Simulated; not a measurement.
# Ca2In4P4, a composed functional: a self-consistent calculation at fixed positions

Program: an electronic-structure code (development build), plane waves with its own PAW datasets. The cell is strained, with displaced atoms. It was generated, and needn't be a real material.

## Input

Lengths are in Å, energies in eV and positions fractional. Keys for the starting density, mixing and convergence are left out.

```yaml
crystal:
  lattice:
    - [1.976213, 3.453132, -0.021087]
    - [-2.016531, 3.47641, -0.022106]
    - [0.004412, -0.107933, 17.180547]
  atoms:
    - { symbol: Ca, position: [0.042099, 0.098632, 0.50638] }
    - { symbol: Ca, position: [0.932343, 0.076999, 0.999005] }
    - { symbol: In, position: [0.659042, 0.736704, 0.337191] }
    - { symbol: In, position: [0.342144, 0.279855, 0.827118] }
    - { symbol: In, position: [0.618686, 0.665873, 0.175354] }
    - { symbol: In, position: [0.25346, 0.389527, 0.654855] }
    - { symbol: P, position: [0.325601, 0.327382, 0.382655] }
    - { symbol: P, position: [0.572555, 0.73633, 0.899007] }
    - { symbol: P, position: [0.339715, 0.36764, 0.110258] }
    - { symbol: P, position: [0.581806, 0.729422, 0.622878] }
kpoints:
  mp_grid: { grid: [3, 3, 1], shift: [0, 0, 0] }
magnetization:
  spin_polarized: false
scf:
  occupations: { method: cold, width: 0.1596 }
hamiltonian:
  pseudopotentials: { kind: paw }
  xc:
    exchange: pbe
    correlation: pbe
    exx: { coeff: 0.347, omega: 0.25 }
basis:
  ecutwfc: 420
```

## Result

The hybrid ran on the mesh above. Its free energy and density were then corrected to a 5×5×1 mesh, by adding the change that a PBE run showed between the two meshes.

- Free energy: -29077.5827 eV per cell, -2907.7583 eV per atom (its zero depends on the PAW datasets)
- Valence electrons: 92
- k-points at the start of the run: 5
- Spin: not polarised

Electrons near each atom are the smooth valence density's integral over a sphere (radii in Å: Ca 1.40, In 1.40, P 1.39). The spheres may overlap, only waves up to 11 Å⁻¹ are summed, and the values aren't ionic charges.

| Atom | Electrons |
|---|---|
| Ca 1 | 8.45 |
| Ca 2 | 8.44 |
| In 3 | 11.78 |
| In 4 | 11.54 |
| In 5 | 11.60 |
| In 6 | 11.81 |
| P 7 | 4.87 |
| P 8 | 4.72 |
| P 9 | 4.71 |
| P 10 | 4.90 |

Long-wave Fourier components of the smooth valence density, as the integral over the cell of the density times exp(-iG·r), in electrons:

| h k l | d, Å | Re | Im |
|---|---|---|---|
| 0 0 1 | 17.180 | -1.46 | -0.11 |
| 0 0 2 | 8.590 | -3.02 | -0.98 |
| 0 0 3 | 5.726 | 1.70 | 3.19 |
| 0 0 4 | 4.295 | -16.3 | -0.93 |
| 0 1 0 | 3.477 | -5.99 | -3.58 |
| 1 1 0 | 3.464 | -13.8 | -6.32 |
| 1 0 0 | 3.442 | -10.8 | -3.76 |
| 0 0 5 | 3.436 | 6.21 | 0.81 |
| 0 1 -1 | 3.412 | -18.3 | 0.00 |
| 1 1 -1 | 3.404 | 21.9 | 4.56 |
| 0 1 1 | 3.403 | 21.3 | -1.38 |
| 1 1 1 | 3.388 | -10.8 | 0.60 |
| 1 0 -1 | 3.379 | -23.2 | 0.27 |
| 1 0 1 | 3.371 | 17.0 | 8.80 |

This state isn't known to be the ground state.
